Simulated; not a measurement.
# O6WHg2Cu, a composed functional: a self-consistent calculation at fixed positions

Program: an electronic-structure code (development build), plane waves with its own PAW datasets. The cell is a known structure type with other elements put in, at an estimated volume. It was generated, and needn't be a real material.

## Input

Lengths are in Å, energies in eV and positions fractional. Keys for the starting density, mixing and convergence are left out.

```yaml
crystal:
  lattice:
    - [0.0, 3.89969026, 3.89969026]
    - [3.89969026, 0.0, 3.89969026]
    - [3.89969026, 3.89969026, 0.0]
  atoms:
    - { symbol: O, position: [0.75, 0.25, 0.25] }
    - { symbol: O, position: [0.25, 0.75, 0.25] }
    - { symbol: O, position: [0.25, 0.75, 0.75] }
    - { symbol: O, position: [0.75, 0.25, 0.75] }
    - { symbol: O, position: [0.25, 0.25, 0.75] }
    - { symbol: O, position: [0.75, 0.75, 0.25] }
    - { symbol: W, position: [0.0, 0.0, 0.0] }
    - { symbol: Hg, position: [0.25, 0.25, 0.25] }
    - { symbol: Hg, position: [0.75, 0.75, 0.75] }
    - { symbol: Cu, position: [0.5, 0.5, 0.5] }
kpoints:
  mp_grid: { grid: [4, 4, 4], shift: [0.0, 0.0, 0.0] }
magnetization:
  spin_polarized: false
scf:
  occupations: { method: gaussian, width: 0.0126 }
  lower_state_search: "off"
hamiltonian:
  pseudopotentials: { kind: paw }
  xc: { exchange: rpw86, correlation: pbe }
basis:
  ecutwfc: 420
```

## Result

- Free energy: -48332.8587 eV per cell, -4833.2859 eV per atom (its zero depends on the PAW datasets)
- Energy extrapolated to zero smearing: -48332.8581 eV per cell
- Valence electrons: 109
- k-points at the start of the run: 8
- Spin: not polarised

Electrons near each atom are the smooth valence density's integral over a sphere (radii in Å: O 0.95, W 1.40, Hg 1.40, Cu 1.40). The spheres may overlap, only waves up to 11 Å⁻¹ are summed, and the values aren't ionic charges.

| Atom | Electrons |
|---|---|
| O 1 | 5.68 |
| O 2 | 5.68 |
| O 3 | 5.68 |
| O 4 | 5.68 |
| O 5 | 5.68 |
| O 6 | 5.68 |
| W 7 | 13.18 |
| Hg 8 | 18.25 |
| Hg 9 | 18.25 |
| Cu 10 | 19.46 |

Long-wave Fourier components of the smooth valence density, as its integral over the cell times exp(-iG·r), in electrons:

| h k l | d, Å | Re | Im |
|---|---|---|---|
| 0 1 0 | 4.503 | -6.58 | 0.00 |
| 1 0 0 | 4.503 | -6.58 | 0.00 |
| 0 0 1 | 4.503 | -6.58 | 0.00 |
| 1 1 1 | 4.503 | -6.58 | 0.00 |
| 1 1 0 | 3.900 | 5.36 | 0.00 |
| 0 1 1 | 3.900 | 5.36 | 0.00 |
| 1 0 1 | 3.900 | 5.36 | 0.00 |
| 1 -1 0 | 2.757 | 35.0 | 0.00 |
| 0 1 -1 | 2.757 | 35.0 | 0.00 |
| 1 0 -1 | 2.757 | 35.0 | 0.00 |
| 1 2 1 | 2.757 | 35.0 | 0.00 |
| 2 1 1 | 2.757 | 35.0 | 0.00 |
| 1 1 2 | 2.757 | 35.0 | 0.00 |
| 1 2 0 | 2.352 | -7.54 | 0.00 |

This state isn't known to be the ground state.
